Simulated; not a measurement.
# Cu8BaS6, a composed functional +U: a self-consistent calculation at fixed positions

Program: an electronic-structure code (development build), plane waves with its own PAW datasets. The cell is a crystal's, with a point defect. It was generated, and needn't be a real material.

## Input

Lengths are in Å, energies in eV and positions fractional. Keys for the starting density, mixing and convergence are left out.

```yaml
crystal:
  lattice:
    - [4.064891, -0.005594, -0.038489]
    - [2.042, -6.725851, -0.0515]
    - [0.098379, -0.04827, -10.235516]
  atoms:
    - { symbol: Cu, position: [0.098525, 0.789334, 0.47306], spin: 1.0 }
    - { symbol: Cu, position: [0.898571, 0.213634, 0.969101], spin: 1.0 }
    - { symbol: Cu, position: [0.898762, 0.200907, 0.534894], spin: 1.0 }
    - { symbol: Cu, position: [0.112981, 0.789121, 0.031218], spin: 1.0 }
    - { symbol: Ba, position: [0.243892, 0.501518, 0.75174] }
    - { symbol: S, position: [0.074467, 0.873111, 0.252251] }
    - { symbol: S, position: [0.945373, 0.140084, 0.753854] }
    - { symbol: S, position: [0.638627, 0.697709, 0.551666] }
    - { symbol: S, position: [0.337231, 0.299209, 0.052297] }
    - { symbol: S, position: [0.354262, 0.299255, 0.445954] }
    - { symbol: S, position: [0.656122, 0.694102, 0.946986] }
    - { symbol: Cu, position: [0.504061, 0.0028, 0.624496], spin: 1.0 }
    - { symbol: Cu, position: [0.499737, 0.994662, 0.128557], spin: 1.0 }
    - { symbol: Cu, position: [0.516127, 0.997746, 0.370225], spin: 1.0 }
    - { symbol: Cu, position: [0.484134, 0.008476, 0.873129], spin: 1.0 }
kpoints:
  mp_grid: { grid: [5, 3, 2], shift: [0.5, 0.0, 0.0] }
magnetization:
  spin_polarized: true
scf:
  occupations: { method: gaussian, width: 0.0581 }
  lower_state_search: "off"
hamiltonian:
  pseudopotentials: { kind: paw }
  xc:
    exchange: { pbe: { weight: 1.0, kappa: 0.483, mu: 0.2374 } }
    correlation: { pbe: 1.0 }
  hubbard:
    projectors: all-electron-ortho-atomic
    sites: [{ species: Cu, l: d, u: 6.95, j: 0.45 }]
total_charge: 1
basis:
  ecutwfc: 420
```

## Result

- Free energy: -64371.7881 eV per cell, -4291.4525 eV per atom (its zero depends on the PAW datasets)
- Energy extrapolated to zero smearing: -64371.7834 eV per cell
- Valence electrons: 197
- k-points at the start of the run: 16
- Spin: collinear, with every site's spin moment under 0.01 μB

Electrons near each atom are the smooth valence density's integral over a sphere (radii in Å: Cu 1.40, Ba 1.40, S 1.32). The spheres may overlap, only waves up to 11 Å⁻¹ are summed, and the values aren't ionic charges.

| Atom | Electrons |
|---|---|
| Cu 1 | 18.70 |
| Cu 2 | 18.76 |
| Cu 3 | 18.69 |
| Cu 4 | 18.64 |
| Ba 5 | 7.36 |
| S 6 | 5.24 |
| S 7 | 5.38 |
| S 8 | 5.37 |
| S 9 | 5.27 |
| S 10 | 5.23 |
| S 11 | 5.33 |
| Cu 12 | 18.69 |
| Cu 13 | 18.68 |
| Cu 14 | 18.68 |
| Cu 15 | 18.68 |

Long-wave Fourier components of the smooth valence density, as its integral over the cell times exp(-iG·r), in electrons:

| h k l | d, Å | Re | Im |
|---|---|---|---|
| 0 0 1 | 10.234 | 0.07 | 9.08 |
| 0 1 0 | 6.723 | 82.0 | -0.50 |
| 0 1 1 | 5.643 | 14.0 | -8.35 |
| 0 1 -1 | 5.595 | -17.1 | 6.48 |
| 0 0 2 | 5.117 | 59.9 | -1.04 |
| 0 1 2 | 4.090 | 10.9 | 0.02 |
| 0 1 -2 | 4.053 | 8.52 | 1.90 |
| 1 1 0 | 3.893 | -15.7 | 4.51 |
| 1 0 0 | 3.888 | -14.7 | -5.78 |
| 1 1 1 | 3.665 | 9.59 | -3.83 |
| 1 0 1 | 3.653 | -7.23 | -2.06 |
| 1 0 -1 | 3.616 | 6.81 | -4.92 |
| 1 1 -1 | 3.614 | -10.2 | -5.18 |
| 0 0 3 | 3.411 | -0.45 | -0.70 |

This state isn't known to be the ground state.
